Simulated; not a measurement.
# Ru4Cl4, a composed functional: a self-consistent calculation at fixed positions

Program: an electronic-structure code (development build), plane waves with its own PAW datasets. The cell is a known structure type with other elements put in, at an estimated volume. It was generated, and needn't be a real material.

## Input

Lengths are in Å, energies in eV and positions fractional. Keys for the starting density, mixing and convergence are left out.

```yaml
crystal:
  lattice:
    - [-3.222727, 3.222727, 4.29635]
    - [3.222727, -3.222727, 4.29635]
    - [3.222727, 3.222727, -4.29635]
  atoms:
    - { symbol: Ru, position: [0.0, 0.0, 0.0] }
    - { symbol: Ru, position: [0.0, 0.5, 0.0] }
    - { symbol: Ru, position: [0.5, 0.0, 0.5] }
    - { symbol: Ru, position: [0.0, 0.0, 0.5] }
    - { symbol: Cl, position: [0.43, 0.18, 0.25] }
    - { symbol: Cl, position: [0.18, 0.43, 0.75] }
    - { symbol: Cl, position: [0.57, 0.82, 0.75] }
    - { symbol: Cl, position: [0.82, 0.57, 0.25] }
kpoints:
  mp_grid: { grid: [4, 4, 4], shift: [0.5, 0.5, 0.5] }
magnetization:
  spin_polarized: false
scf:
  occupations: { method: fermi_dirac }
  lower_state_search: "off"
hamiltonian:
  pseudopotentials: { kind: paw }
  xc:
    exchange: { pbe: { weight: 1.0, kappa: 1.031, mu: 0.1286 } }
    correlation: { pbe: { weight: 1.0, beta: 0.0864 } }
basis:
  ecutwfc: 420
```

## Result

- Free energy: -27453.3117 eV per cell, -3431.6640 eV per atom (its zero depends on the PAW datasets)
- Energy extrapolated to zero smearing: -27453.0038 eV per cell
- Valence electrons: 92
- k-points at the start of the run: 11
- Spin: not polarised

Electrons near each atom are the smooth valence density's integral over a sphere (radii in Å: Ru 1.40, Cl 1.28). The spheres may overlap, only waves up to 11 Å⁻¹ are summed, and the values aren't ionic charges.

| Atom | Electrons |
|---|---|
| Ru 1 | 14.94 |
| Ru 2 | 14.94 |
| Ru 3 | 14.94 |
| Ru 4 | 14.94 |
| Cl 5 | 6.36 |
| Cl 6 | 6.36 |
| Cl 7 | 6.36 |
| Cl 8 | 6.36 |

Long-wave Fourier components of the smooth valence density, as its integral over the cell times exp(-iG·r), in electrons:

| h k l | d, Å | Re | Im |
|---|---|---|---|
| 0 1 -1 | 5.156 | -21.2 | 0.00 |
| 0 1 0 | 5.156 | 21.2 | 0.00 |
| 1 0 0 | 5.156 | 21.2 | 0.00 |
| 1 0 -1 | 5.156 | 21.2 | 0.00 |
| 1 -1 1 | 3.223 | -14.9 | 0.00 |
| 1 -1 -1 | 3.223 | 14.9 | 0.00 |
| 0 2 -1 | 3.126 | 11.1 | 0.00 |
| 1 1 0 | 3.126 | -11.1 | 0.00 |
| 1 1 -2 | 3.126 | 11.1 | 0.00 |
| 2 0 -1 | 3.126 | -11.1 | 0.00 |
| 0 1 1 | 2.733 | -20.3 | 0.00 |
| 0 1 -2 | 2.733 | 20.3 | 0.00 |
| 1 0 1 | 2.733 | 20.3 | 0.00 |
| 1 -2 1 | 2.733 | 20.3 | 0.00 |

This state isn't known to be the ground state.
